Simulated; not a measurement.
# La2Se4Mo2O2, PBE: a self-consistent calculation at fixed positions

Program: an electronic-structure code (development build), plane waves with its own PAW datasets. The cell is a known structure type with other elements put in, then strained and with its atoms displaced. It was generated, and needn't be a real material.

## Input

Lengths are in Å, energies in eV and positions fractional. Keys for the starting density, mixing and convergence are left out.

```yaml
crystal:
  lattice:
    - [-0.110273, 4.005454, 0.116756]
    - [5.941711, -2.168914, -0.128972]
    - [0.130077, -0.254289, -8.230243]
  atoms:
    - { symbol: La, position: [0.227833, 0.465262, 0.809909] }
    - { symbol: La, position: [0.736727, 0.551888, 0.188114] }
    - { symbol: Se, position: [0.956291, 0.905347, 0.80669] }
    - { symbol: Se, position: [0.054424, 0.08811, 0.197017] }
    - { symbol: Se, position: [0.654873, 0.28106, 0.531084] }
    - { symbol: Se, position: [0.359347, 0.719385, 0.467441] }
    - { symbol: Mo, position: [0.514625, 0.019095, 0.991359] }
    - { symbol: Mo, position: [0.977505, 0.984603, 0.5032] }
    - { symbol: O, position: [0.660071, 0.318744, 0.94316] }
    - { symbol: O, position: [0.32211, 0.663524, 0.064228] }
kpoints:
  mp_grid: { grid: [5, 3, 3], shift: [0.0, 0.0, 0.5] }
magnetization:
  spin_polarized: false
scf:
  occupations: { method: fermi_dirac }
  lower_state_search: "off"
hamiltonian:
  pseudopotentials: { kind: paw }
  xc: pbe
basis:
  ecutwfc: 420
```

## Result

- Free energy: -45433.0086 eV per cell, -4543.3009 eV per atom (its zero depends on the PAW datasets)
- Energy extrapolated to zero smearing: -45432.8279 eV per cell
- Valence electrons: 126
- k-points at the start of the run: 23
- Spin: not polarised

Electrons near each atom are the smooth valence density's integral over a sphere (radii in Å: La 1.40, Se 1.40, Mo 1.40, O 0.95). The spheres may overlap, only waves up to 11 Å⁻¹ are summed, and the values aren't ionic charges.

| Atom | Electrons |
|---|---|
| La 1 | 8.25 |
| La 2 | 8.31 |
| Se 3 | 15.25 |
| Se 4 | 15.19 |
| Se 5 | 15.10 |
| Se 6 | 15.18 |
| Mo 7 | 13.08 |
| Mo 8 | 12.63 |
| O 9 | 5.83 |
| O 10 | 5.73 |

Long-wave Fourier components of the smooth valence density, as its integral over the cell times exp(-iG·r), in electrons:

| h k l | d, Å | Re | Im |
|---|---|---|---|
| 0 0 1 | 8.217 | -1.79 | 0.46 |
| 0 1 0 | 5.878 | 21.1 | 0.81 |
| 0 1 1 | 4.839 | 1.57 | -1.44 |
| 0 1 -1 | 4.725 | 4.55 | -2.52 |
| 0 0 2 | 4.109 | 22.3 | 0.82 |
| 1 -1 0 | 3.847 | 4.54 | 0.06 |
| 1 0 0 | 3.722 | 4.11 | 1.81 |
| 1 -1 -1 | 3.575 | -1.60 | 0.50 |
| 1 0 -1 | 3.451 | 4.49 | -2.46 |
| 0 1 2 | 3.408 | -8.17 | 0.07 |
| 1 -1 1 | 3.400 | 5.52 | -3.82 |
| 1 0 1 | 3.332 | -4.67 | -0.42 |
| 0 1 -2 | 3.328 | 10.2 | -2.36 |
| 0 2 0 | 2.939 | 5.41 | -1.23 |

This state isn't known to be the ground state.
